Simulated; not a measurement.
# Li2Cl2B2F8, r2SCAN: a self-consistent calculation at fixed positions

Program: an electronic-structure code (development build), plane waves with its own PAW datasets. The cell is a known structure type with other elements put in, then strained and with its atoms displaced. It was generated, and needn't be a real material.

## Input

Lengths are in Å, energies in eV and positions fractional. Keys for the starting density, mixing and convergence are left out.

```yaml
crystal:
  lattice:
    - [4.733347, 0.094452, -0.034797]
    - [0.168941, 8.843537, 0.00152]
    - [-0.031509, 0.000769, 4.395945]
  atoms:
    - { symbol: Li, position: [0.004727, 0.706732, 0.951339] }
    - { symbol: Li, position: [0.504843, 0.304606, 0.480596] }
    - { symbol: Cl, position: [0.498245, 0.532238, 0.944979] }
    - { symbol: Cl, position: [0.016865, 0.484872, 0.49695] }
    - { symbol: B, position: [0.501347, 0.871896, 0.397042] }
    - { symbol: B, position: [0.013254, 0.137769, 0.899267] }
    - { symbol: F, position: [0.487022, 0.861755, 0.101527] }
    - { symbol: F, position: [0.978272, 0.147852, 0.615174] }
    - { symbol: F, position: [0.284889, 0.79752, 0.475403] }
    - { symbol: F, position: [0.205063, 0.212313, 0.975967] }
    - { symbol: F, position: [0.700577, 0.780289, 0.468485] }
    - { symbol: F, position: [0.78388, 0.196176, 0.956005] }
    - { symbol: F, position: [0.46537, 0.023323, 0.481386] }
    - { symbol: F, position: [0.998236, 0.993096, 0.939788] }
kpoints:
  mp_grid: { grid: [4, 2, 4], shift: [0.0, 0.5, 0.5] }
magnetization:
  spin_polarized: false
scf:
  occupations: { method: fermi_dirac }
  lower_state_search: "off"
hamiltonian:
  pseudopotentials: { kind: paw }
  xc: r2scan
basis:
  ecutwfc: 500
```

## Result

- Free energy: -9372.5832 eV per cell, -669.4702 eV per atom (its zero depends on the PAW datasets)
- Energy extrapolated to zero smearing: -9372.4205 eV per cell
- Valence electrons: 82
- k-points at the start of the run: 16
- Spin: not polarised

Electrons near each atom are the smooth valence density's integral over a sphere (radii in Å: Li 1.40, Cl 1.28, B 1.15, F 0.96). The spheres may overlap, only waves up to 11 Å⁻¹ are summed, and the values aren't ionic charges.

| Atom | Electrons |
|---|---|
| Li 1 | 2.21 |
| Li 2 | 2.20 |
| Cl 3 | 5.97 |
| Cl 4 | 5.98 |
| B 5 | 8.16 |
| B 6 | 10.07 |
| F 7 | 6.93 |
| F 8 | 6.97 |
| F 9 | 6.96 |
| F 10 | 7.06 |
| F 11 | 6.99 |
| F 12 | 7.03 |
| F 13 | 6.84 |
| F 14 | 6.93 |

Long-wave Fourier components of the smooth valence density, as its integral over the cell times exp(-iG·r), in electrons:

| h k l | d, Å | Re | Im |
|---|---|---|---|
| 0 1 0 | 8.838 | 18.6 | -0.14 |
| 1 0 0 | 4.730 | -0.14 | -1.81 |
| 0 2 0 | 4.419 | -6.26 | -2.79 |
| 0 0 1 | 4.396 | -0.50 | 4.45 |
| 1 1 0 | 4.240 | 0.72 | -15.4 |
| 1 -1 0 | 4.104 | -0.78 | 13.9 |
| 0 1 1 | 3.937 | 11.7 | -11.2 |
| 0 1 -1 | 3.934 | -9.58 | -11.8 |
| 1 2 0 | 3.294 | 2.75 | -15.7 |
| 1 0 -1 | 3.244 | 7.13 | -11.2 |
| 1 0 1 | 3.197 | 4.39 | 12.4 |
| 1 -2 0 | 3.168 | -2.92 | 12.3 |
| 0 2 1 | 3.118 | 11.2 | -4.98 |
| 0 2 -1 | 3.115 | -10.7 | -7.81 |

This state isn't known to be the ground state.
